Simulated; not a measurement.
# KMg11S12, r2SCAN: a self-consistent calculation at fixed positions

Program: an electronic-structure code (development build), plane waves with its own PAW datasets. The cell is a crystal's, with a point defect. It was generated, and needn't be a real material.

## Input

Lengths are in Å, energies in eV and positions fractional. Keys for the starting density, mixing and convergence are left out.

```yaml
crystal:
  lattice:
    - [0.0, 5.18505685, 5.18505685]
    - [5.18505685, 0.0, 5.18505685]
    - [7.77758527, 7.77758527, 0.0]
  atoms:
    - { symbol: K, position: [0.0, 0.0, 0.0] }
    - { symbol: Mg, position: [0.0, 0.0, 0.333333333] }
    - { symbol: Mg, position: [0.0, 0.0, 0.666666667] }
    - { symbol: Mg, position: [0.0, 0.5, 0.0] }
    - { symbol: Mg, position: [0.0, 0.5, 0.333333333] }
    - { symbol: Mg, position: [0.0, 0.5, 0.666666667] }
    - { symbol: Mg, position: [0.5, 0.0, 0.0] }
    - { symbol: Mg, position: [0.5, 0.0, 0.333333333] }
    - { symbol: Mg, position: [0.5, 0.0, 0.666666667] }
    - { symbol: Mg, position: [0.5, 0.5, 0.0] }
    - { symbol: Mg, position: [0.5, 0.5, 0.333333333] }
    - { symbol: Mg, position: [0.5, 0.5, 0.666666667] }
    - { symbol: S, position: [0.25, 0.25, 0.166666667] }
    - { symbol: S, position: [0.25, 0.25, 0.5] }
    - { symbol: S, position: [0.257282444, 0.257282444, 0.82847837], spin: 0.1667 }
    - { symbol: S, position: [0.257282444, 0.742717556, 0.17152163], spin: 0.1667 }
    - { symbol: S, position: [0.25, 0.75, 0.5] }
    - { symbol: S, position: [0.257282444, 0.742717556, 0.82847837], spin: 0.1667 }
    - { symbol: S, position: [0.742717556, 0.257282444, 0.17152163], spin: 0.1667 }
    - { symbol: S, position: [0.75, 0.25, 0.5] }
    - { symbol: S, position: [0.742717556, 0.257282444, 0.82847837], spin: 0.1667 }
    - { symbol: S, position: [0.742717556, 0.742717556, 0.17152163], spin: 0.1667 }
    - { symbol: S, position: [0.75, 0.75, 0.5] }
    - { symbol: S, position: [0.75, 0.75, 0.833333333] }
kpoints:
  mp_grid: { grid: [3, 3, 2], shift: [0.0, 0.0, 0.0] }
magnetization:
  spin_polarized: true
scf:
  occupations: { method: fermi_dirac, width: 0.051 }
hamiltonian:
  pseudopotentials: { kind: paw }
  xc: r2scan
basis:
  ecutwfc: 500
```

## Result

- Free energy: -33639.0641 eV per cell, -1401.6277 eV per atom (its zero depends on the PAW datasets)
- Energy extrapolated to zero smearing: -33639.0324 eV per cell
- Valence electrons: 191
- k-points at the start of the run: 8
- Spin: collinear, with every site's spin moment under 0.01 μB

Electrons near each atom are the smooth valence density's integral over a sphere (radii in Å: K 1.40, Mg 1.40, S 1.32). The spheres may overlap, only waves up to 11 Å⁻¹ are summed, and the values aren't ionic charges.

| Atom | Electrons |
|---|---|
| K 1 | 8.19 |
| Mg 2 | 8.95 |
| Mg 3 | 8.95 |
| Mg 4 | 8.95 |
| Mg 5 | 8.95 |
| Mg 6 | 8.95 |
| Mg 7 | 8.95 |
| Mg 8 | 8.95 |
| Mg 9 | 8.95 |
| Mg 10 | 8.95 |
| Mg 11 | 9.06 |
| Mg 12 | 9.06 |
| S 13 | 5.51 |
| S 14 | 5.52 |
| S 15 | 5.51 |
| S 16 | 5.51 |
| S 17 | 5.51 |
| S 18 | 5.51 |
| S 19 | 5.51 |
| S 20 | 5.51 |
| S 21 | 5.51 |
| S 22 | 5.51 |
| S 23 | 5.52 |
| S 24 | 5.51 |

Long-wave Fourier components of the smooth valence density, as its integral over the cell times exp(-iG·r), in electrons:

| h k l | d, Å | Re | Im |
|---|---|---|---|
| 0 0 1 | 8.981 | -1.99 | 0.00 |
| 1 1 1 | 6.350 | -2.32 | 0.00 |
| 0 1 0 | 5.987 | -2.68 | 0.00 |
| 1 0 0 | 5.987 | -2.68 | 0.00 |
| 0 1 1 | 5.987 | -1.71 | 0.00 |
| 1 0 1 | 5.987 | -1.71 | 0.00 |
| 1 1 0 | 5.185 | -1.18 | 0.00 |
| 1 1 2 | 5.185 | -2.62 | 0.00 |
| 0 0 2 | 4.490 | -2.90 | 0.00 |
| 0 1 -1 | 4.356 | -2.16 | 0.00 |
| 1 0 -1 | 4.356 | -2.16 | 0.00 |
| 0 1 2 | 4.356 | -1.01 | 0.00 |
| 1 0 2 | 4.356 | -1.01 | 0.00 |
| 1 -1 0 | 3.666 | -1.55 | 0.00 |

This state isn't known to be the ground state.
